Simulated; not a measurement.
# Cu2Al2S4, r2SCAN: a self-consistent calculation at fixed positions

Program: an electronic-structure code (development build), plane waves with its own PAW datasets. The cell is disordered. It was generated, and needn't be a real material.

## Input

Lengths are in Å, energies in eV and positions fractional. Keys for the starting density, mixing and convergence are left out.

```yaml
crystal:
  lattice:
    - [5.198306, -0.729332, 0.390188]
    - [-0.252157, 5.006908, 0.224234]
    - [0.457716, 0.237841, 6.534541]
  atoms:
    - { symbol: Cu, position: [0.732428, 0.205161, 0.561751] }
    - { symbol: Cu, position: [0.594844, 0.024827, 0.03504] }
    - { symbol: Al, position: [0.272084, 0.734631, 0.424175] }
    - { symbol: Al, position: [0.107473, 0.219018, 0.160731] }
    - { symbol: S, position: [0.297711, 0.621922, 0.83771] }
    - { symbol: S, position: [0.811824, 0.700187, 0.745721] }
    - { symbol: S, position: [0.71977, 0.533042, 0.19389] }
    - { symbol: S, position: [0.192854, 0.130467, 0.715837] }
kpoints:
  mp_grid: { grid: [4, 4, 3], shift: [0.0, 0.0, 0.5] }
magnetization:
  spin_polarized: false
scf:
  occupations: { method: fermi_dirac, width: 0.0714 }
  lower_state_search: "off"
hamiltonian:
  pseudopotentials: { kind: paw }
  xc: r2scan
basis:
  ecutwfc: 500
```

## Result

- Free energy: -17961.8410 eV per cell, -2245.2301 eV per atom (its zero depends on the PAW datasets)
- Energy extrapolated to zero smearing: -17961.8046 eV per cell
- Valence electrons: 68
- k-points at the start of the run: 26
- Spin: not polarised

Electrons near each atom are the smooth valence density's integral over a sphere (radii in Å: Cu 1.40, Al 1.40, S 1.32). The spheres may overlap, only waves up to 11 Å⁻¹ are summed, and the values aren't ionic charges.

| Atom | Electrons |
|---|---|
| Cu 1 | 18.00 |
| Cu 2 | 18.04 |
| Al 3 | 1.54 |
| Al 4 | 1.59 |
| S 5 | 5.07 |
| S 6 | 5.04 |
| S 7 | 5.04 |
| S 8 | 5.06 |

Long-wave Fourier components of the smooth valence density, as the integral over the cell of the density times exp(-iG·r), in electrons:

| h k l | d, Å | Re | Im |
|---|---|---|---|
| 0 0 1 | 6.456 | 3.32 | 9.59 |
| 1 0 0 | 5.111 | -13.9 | 24.2 |
| 0 1 0 | 4.904 | 15.8 | -14.0 |
| 1 0 1 | 4.349 | -10.6 | -1.24 |
| 0 1 1 | 4.120 | 10.9 | 13.3 |
| 1 -1 0 | 3.950 | -24.5 | 6.37 |
| 1 0 -1 | 3.735 | -12.9 | -9.38 |
| 0 1 -1 | 3.721 | 5.65 | 12.0 |
| 1 -1 1 | 3.423 | -0.89 | 4.87 |
| 1 -1 -1 | 3.318 | 1.33 | 4.72 |
| 1 1 0 | 3.234 | 1.45 | 11.5 |
| 0 0 2 | 3.228 | 15.3 | -17.7 |
| 1 1 1 | 3.107 | -23.9 | 10.3 |
| 1 0 2 | 2.943 | 3.36 | 21.8 |

This state isn't known to be the ground state.
